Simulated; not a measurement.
# As2EuMn2, r2SCAN +U with spin-orbit coupling: a self-consistent calculation at fixed positions

Program: an electronic-structure code (development build), plane waves with its own PAW datasets. The cell matches entry 1525184 of the Crystallography Open Database, at 0.978 times its volume per atom.

## Input

Lengths are in Å, energies in eV and positions fractional. Keys for the starting density, mixing and convergence are left out.

```yaml
crystal:
  lattice:
    - [2.127638, 3.685177, 0.0]
    - [-2.127638, 3.685177, 0.0]
    - [0.0, 0.0, 7.171536]
  atoms:
    - { symbol: As, position: [0.3333, 0.3334, 0.26] }
    - { symbol: As, position: [0.6667, 0.6666, 0.74] }
    - { symbol: Eu, position: [0.0, 0.0, 0.0], spin: 7, spin_axis: [0.5, 0.86603, 0.0] }
    - { symbol: Mn, position: [0.3333, 0.3334, 0.62], spin: 4.5, spin_axis: [0.5, 0.86603, 0.0] }
    - { symbol: Mn, position: [0.6667, 0.6666, 0.38], spin: 4.5, spin_axis: [0.5, 0.86603, 0.0] }
kpoints:
  mp_grid: { grid: [5, 5, 3], shift: [0.0, 0.0, 0.5] }
magnetization:
  noncollinear: true
  spin_orbit: true
scf:
  occupations: { method: fermi_dirac }
hamiltonian:
  pseudopotentials: { kind: paw_fr }
  xc: r2scan
  hubbard:
    projectors: all-electron-ortho-atomic
    sites:
      - { species: Eu, l: f, u_eff: 6.48 }
      - { species: Mn, l: d, u_eff: 1.59 }
basis:
  ecutwfc: 500
```

## Result

- Free energy: -26294.5739 eV per cell, -5258.9148 eV per atom (its zero depends on the PAW datasets)
- Energy extrapolated to zero smearing: -26294.5715 eV per cell
- Valence electrons: 77
- k-points at the start of the run: 75 (the crystal's symmetry wasn't imposed)
- Spin: spinor wavefunctions
- Total spin moment of the cell: about (3.5, 6.0, 0.0) μB

Electrons near each atom are the smooth valence density's integral over a sphere (radii in Å: As 1.40, Eu 1.40, Mn 1.40). The spheres may overlap, only waves up to 11 Å⁻¹ are summed, and the values aren't ionic charges. The spin moments are the program's own, under a smooth weight round each atom that overlaps its neighbours', so an atom can show some of a neighbour's spin and they needn't add up to the total.

| Atom | Electrons | Spin moment (x, y, z), μB |
|---|---|---|
| As 1 | 14.36 | -0.02, -0.04, 0.00 |
| As 2 | 14.36 | 0.00, 0.00, 0.00 |
| Eu 3 | 14.89 | 3.27, 5.67, 0.00 |
| Mn 4 | 14.05 | 2.03, 3.51, 0.00 |
| Mn 5 | 14.05 | -2.04, -3.53, 0.00 |

Eigenvalues of the Hubbard occupation matrices (spin and orbital together):

- Eu 3 4f: 0.00 0.00 0.00 0.00 0.00 0.00 0.00 0.99 0.99 1.00 1.00 1.00 1.00 1.00
- Mn 4 3d: 0.06 0.06 0.10 0.11 0.11 0.98 0.98 0.98 0.99 0.99
- Mn 5 3d: 0.06 0.06 0.10 0.10 0.10 0.98 0.98 0.98 0.99 0.99

Long-wave Fourier components of the smooth valence density, as its integral over the cell times exp(-iG·r), in electrons:

| h k l | d, Å | Re | Im |
|---|---|---|---|
| 0 0 1 | 7.171 | -6.88 | -0.01 |
| 0 1 0 | 3.685 | -11.5 | 0.00 |
| 1 0 0 | 3.685 | -11.5 | 0.00 |
| 1 1 0 | 3.685 | -11.5 | 0.00 |
| 0 0 2 | 3.586 | -9.74 | 0.00 |
| 0 1 1 | 3.278 | 13.4 | 0.00 |
| 0 1 -1 | 3.278 | 24.8 | 0.01 |
| 1 0 1 | 3.278 | 13.4 | 0.00 |
| 1 0 -1 | 3.278 | 24.8 | 0.01 |
| 1 1 1 | 3.278 | 24.8 | -0.01 |
| 1 1 -1 | 3.278 | 13.4 | 0.00 |
| 0 1 2 | 2.570 | 2.68 | 0.00 |
| 0 1 -2 | 2.570 | 31.0 | 0.00 |
| 1 0 2 | 2.570 | 2.66 | 0.00 |

This state isn't known to be the ground state.
